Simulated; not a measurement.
# O8Te2Se2, r2SCAN: a self-consistent calculation at fixed positions

Program: an electronic-structure code (development build), plane waves with its own PAW datasets. The cell matches entry 1529799 of the Crystallography Open Database, at 1.020 times its volume per atom.

## Input

Lengths are in Å, energies in eV and positions fractional. Keys for the starting density, mixing and convergence are left out.

```yaml
crystal:
  lattice:
    - [4.385498, 0.0, 0.0]
    - [-0.083602, 6.745865, 0.0]
    - [-2.146468, -3.377981, 6.265886]
  atoms:
    - { symbol: O, position: [0.358, 0.786, 0.207] }
    - { symbol: Te, position: [0.3593, 0.113, 0.2257] }
    - { symbol: O, position: [0.832, 0.251, 0.494] }
    - { symbol: O, position: [0.695, 0.057, 0.1] }
    - { symbol: O, position: [0.353, 0.422, 0.22] }
    - { symbol: O, position: [0.84, 0.758, 0.508] }
    - { symbol: Se, position: [0.8841, 0.373, 0.7582] }
    - { symbol: Te, position: [0.6364, 0.8902, 0.7798] }
    - { symbol: O, position: [0.098, 0.958, 0.906] }
    - { symbol: O, position: [0.644, 0.578, 0.787] }
    - { symbol: O, position: [0.626, 0.195, 0.769] }
    - { symbol: Se, position: [0.6283, 0.6174, 0.2464] }
kpoints:
  mp_grid: { grid: [4, 3, 3], shift: [0.5, 0.5, 0.5] }
magnetization:
  spin_polarized: false
scf:
  occupations: { method: fermi_dirac }
  lower_state_search: "off"
hamiltonian:
  pseudopotentials: { kind: paw }
  xc: r2scan
basis:
  ecutwfc: 500
```

## Result

- Free energy: -29484.4385 eV per cell, -2457.0365 eV per atom (its zero depends on the PAW datasets)
- Energy extrapolated to zero smearing: -29484.4385 eV per cell
- Valence electrons: 112
- k-points at the start of the run: 18
- Spin: not polarised

Electrons near each atom are the smooth valence density's integral over a sphere (radii in Å: O 0.95, Te 1.40, Se 1.40). The spheres may overlap, only waves up to 11 Å⁻¹ are summed, and the values aren't ionic charges.

| Atom | Electrons |
|---|---|
| O 1 | 5.80 |
| Te 2 | 14.19 |
| O 3 | 5.78 |
| O 4 | 5.79 |
| O 5 | 5.84 |
| O 6 | 5.79 |
| Se 7 | 16.73 |
| Te 8 | 14.20 |
| O 9 | 5.79 |
| O 10 | 5.78 |
| O 11 | 5.84 |
| Se 12 | 16.85 |

Long-wave Fourier components of the smooth valence density, as the integral over the cell of the density times exp(-iG·r), in electrons:

| h k l | d, Å | Re | Im |
|---|---|---|---|
| 0 0 1 | 6.266 | 8.12 | -0.09 |
| 0 1 -1 | 5.942 | 4.28 | -0.81 |
| 0 1 0 | 5.938 | 4.38 | -1.11 |
| 1 0 0 | 4.140 | -19.3 | 27.3 |
| 1 0 -1 | 4.138 | 19.3 | -27.4 |
| 1 -1 0 | 3.698 | 0.01 | 0.11 |
| 1 1 -1 | 3.656 | 0.11 | 0.01 |
| 0 1 -2 | 3.553 | 13.8 | 1.56 |
| 0 1 1 | 3.550 | 13.4 | 1.62 |
| 0 2 -1 | 3.373 | 48.5 | 0.01 |
| 1 -1 1 | 3.186 | -8.81 | -18.3 |
| 1 -1 -1 | 3.183 | 8.55 | 19.3 |
| 1 1 0 | 3.158 | -8.15 | -18.0 |
| 1 1 -2 | 3.158 | 7.46 | 19.0 |

This state isn't known to be the ground state.
